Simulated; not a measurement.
# Zn2Fe4O8, PBE: a self-consistent calculation at fixed positions

Program: an electronic-structure code (development build), plane waves with its own PAW datasets. The cell matches entry 9006893 of the Crystallography Open Database, at 0.998 times its volume per atom.

## Input

Lengths are in Å, energies in eV and positions fractional. Keys for the starting density, mixing and convergence are left out.

```yaml
crystal:
  lattice:
    - [0.0, 4.21707902, 4.21707902]
    - [4.21707902, 0.0, 4.21707902]
    - [4.21707902, 4.21707902, 0.0]
  atoms:
    - { symbol: Zn, position: [0.125, 0.125, 0.125] }
    - { symbol: Zn, position: [0.875, 0.875, 0.875] }
    - { symbol: Fe, position: [0.5, 0.5, 0.5] }
    - { symbol: Fe, position: [0.0, 0.5, 0.5] }
    - { symbol: Fe, position: [0.5, 0.5, 0.0] }
    - { symbol: Fe, position: [0.5, 0.0, 0.5] }
    - { symbol: O, position: [0.2605, 0.2605, 0.2605] }
    - { symbol: O, position: [0.2815, 0.7395, 0.7395] }
    - { symbol: O, position: [0.2605, 0.2605, 0.7185] }
    - { symbol: O, position: [0.7395, 0.2815, 0.7395] }
    - { symbol: O, position: [0.7185, 0.2605, 0.2605] }
    - { symbol: O, position: [0.7395, 0.7395, 0.7395] }
    - { symbol: O, position: [0.2605, 0.7185, 0.2605] }
    - { symbol: O, position: [0.7395, 0.7395, 0.2815] }
kpoints:
  mp_grid: { grid: [4, 4, 4], shift: [0.0, 0.0, 0.0] }
magnetization:
  spin_polarized: true
scf:
  occupations: { method: gaussian, width: 0.0376 }
hamiltonian:
  pseudopotentials: { kind: paw }
  xc: pbe
basis:
  ecutwfc: 420
```

## Result

- Free energy: -29097.2057 eV per cell, -2078.3718 eV per atom (its zero depends on the PAW datasets)
- Energy extrapolated to zero smearing: -29097.2053 eV per cell
- Valence electrons: 136
- k-points at the start of the run: 36 (the crystal's symmetry wasn't imposed)
- Spin: collinear
- Total spin moment of the cell: about 0.0 μB

Electrons near each atom are the smooth valence density's integral over a sphere (radii in Å: Zn 1.40, Fe 1.40, O 0.95). The spheres may overlap, only waves up to 11 Å⁻¹ are summed, and the values aren't ionic charges. The spin moments are the program's own, from other spheres that don't overlap.

| Atom | Electrons | Spin moment, μB |
|---|---|---|
| Zn 1 | 11.71 | 0.00 |
| Zn 2 | 11.71 | 0.00 |
| Fe 3 | 15.85 | -3.61 |
| Fe 4 | 15.85 | -3.61 |
| Fe 5 | 15.85 | 3.61 |
| Fe 6 | 15.85 | 3.61 |
| O 7 | 5.70 | 0.09 |
| O 8 | 5.70 | 0.09 |
| O 9 | 5.70 | -0.09 |
| O 10 | 5.70 | -0.09 |
| O 11 | 5.70 | 0.09 |
| O 12 | 5.70 | 0.09 |
| O 13 | 5.70 | -0.09 |
| O 14 | 5.70 | -0.09 |

Long-wave Fourier components of the smooth valence density, as its integral over the cell times exp(-iG·r), in electrons:

| h k l | d, Å | Re | Im |
|---|---|---|---|
| 0 0 1 | 4.870 | -17.2 | 0.00 |
| 0 1 0 | 4.870 | -17.2 | 0.00 |
| 1 0 0 | 4.870 | -17.2 | 0.00 |
| 1 1 1 | 4.870 | 17.2 | 0.00 |
| 0 1 -1 | 2.982 | 17.3 | 0.00 |
| 1 0 -1 | 2.982 | 17.3 | 0.00 |
| 1 1 2 | 2.982 | -17.3 | 0.00 |
| 1 2 1 | 2.982 | -17.3 | 0.00 |
| 1 -1 0 | 2.982 | 17.3 | 0.00 |
| 2 1 1 | 2.982 | -17.3 | 0.00 |
| 0 1 2 | 2.543 | -30.0 | 0.00 |
| 0 2 1 | 2.543 | -30.0 | 0.00 |
| 1 0 2 | 2.543 | -30.1 | 0.00 |
| 1 1 -1 | 2.543 | 30.1 | 0.00 |

This state isn't known to be the ground state.
